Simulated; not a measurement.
# Zn2Si2O8Ag4ScSrPt2, PBE: a self-consistent calculation at fixed positions

Program: an electronic-structure code (development build), plane waves with its own PAW datasets. The cell is a stack of two films. It was generated, and needn't be a real material.

## Input

Lengths are in Å, energies in eV and positions fractional. Keys for the starting density, mixing and convergence are left out.

```yaml
crystal:
  lattice:
    - [5.157203, -0.054626, -0.020465]
    - [-0.046434, 6.771507, -0.030667]
    - [-0.036437, -0.040423, 9.013064]
  atoms:
    - { symbol: Zn, position: [0.826308, 0.39486, 0.121634] }
    - { symbol: Zn, position: [0.32891, 0.899705, 0.535521] }
    - { symbol: Si, position: [0.845552, 0.641553, 0.458037] }
    - { symbol: Si, position: [0.337313, 0.147533, 0.20027] }
    - { symbol: O, position: [0.255084, 0.1036, 0.390416] }
    - { symbol: O, position: [0.751466, 0.605011, 0.279903] }
    - { symbol: Ag, position: [0.826943, 0.893939, 0.13053] }
    - { symbol: Ag, position: [0.327432, 0.386125, 0.53582] }
    - { symbol: O, position: [0.136485, 0.697233, 0.469385] }
    - { symbol: O, position: [0.638711, 0.193389, 0.197941] }
    - { symbol: Ag, position: [0.808913, 0.145256, 0.467491] }
    - { symbol: Ag, position: [0.318202, 0.644435, 0.206744] }
    - { symbol: O, position: [0.178404, 0.341165, 0.133977] }
    - { symbol: O, position: [0.675558, 0.842914, 0.525183] }
    - { symbol: O, position: [0.253715, 0.952804, 0.102705] }
    - { symbol: O, position: [0.765881, 0.461637, 0.562838] }
    - { symbol: Sc, position: [0.336372, 0.350445, 0.840743] }
    - { symbol: Sr, position: [0.335719, 0.845111, 0.843892] }
    - { symbol: Pt, position: [0.841748, 0.098708, 0.842543] }
    - { symbol: Pt, position: [0.842427, 0.597998, 0.844423] }
kpoints:
  mp_grid: { grid: [4, 3, 2], shift: [0.5, 0.0, 0.5] }
magnetization:
  spin_polarized: false
scf:
  occupations: { method: fermi_dirac }
  lower_state_search: "off"
hamiltonian:
  pseudopotentials: { kind: paw }
  xc: pbe
basis:
  ecutwfc: 420
```

## Result

- Free energy: -73537.3413 eV per cell, -3676.8671 eV per atom (its zero depends on the PAW datasets)
- Energy extrapolated to zero smearing: -73537.2792 eV per cell
- Valence electrons: 213
- k-points at the start of the run: 12
- Spin: not polarised

Electrons near each atom are the smooth valence density's integral over a sphere (radii in Å: Zn 1.40, Si 1.40, O 0.95, Ag 1.40, Sc 1.40, Sr 1.40, Pt 1.40). The spheres may overlap, only waves up to 11 Å⁻¹ are summed, and the values aren't ionic charges.

| Atom | Electrons |
|---|---|
| Zn 1 | 11.96 |
| Zn 2 | 12.21 |
| Si 3 | 7.15 |
| Si 4 | 6.73 |
| O 5 | 5.71 |
| O 6 | 5.75 |
| Ag 7 | 17.95 |
| Ag 8 | 17.92 |
| O 9 | 5.93 |
| O 10 | 5.89 |
| Ag 11 | 17.95 |
| Ag 12 | 17.95 |
| O 13 | 5.81 |
| O 14 | 5.77 |
| O 15 | 5.79 |
| O 16 | 5.75 |
| Sc 17 | 9.25 |
| Sr 18 | 8.12 |
| Pt 19 | 16.74 |
| Pt 20 | 16.74 |

Long-wave Fourier components of the smooth valence density, as its integral over the cell times exp(-iG·r), in electrons:

| h k l | d, Å | Re | Im |
|---|---|---|---|
| 0 0 1 | 9.013 | -6.04 | -16.3 |
| 0 1 0 | 6.770 | -0.23 | -1.61 |
| 0 1 -1 | 5.437 | -8.64 | 11.7 |
| 0 1 1 | 5.390 | 7.75 | 9.05 |
| 1 0 0 | 5.157 | 7.73 | 12.3 |
| 0 0 2 | 4.506 | 13.1 | -8.74 |
| 1 0 -1 | 4.492 | 19.4 | 12.9 |
| 1 0 1 | 4.460 | 10.0 | 17.3 |
| 1 -1 0 | 4.137 | -3.52 | 13.6 |
| 1 1 0 | 4.068 | 12.4 | 11.3 |
| 0 1 -2 | 3.767 | 6.46 | -18.0 |
| 1 -1 -1 | 3.761 | -3.33 | -8.47 |
| 1 -1 1 | 3.759 | 10.6 | 1.82 |
| 0 1 2 | 3.736 | 19.0 | -7.90 |

This state isn't known to be the ground state.
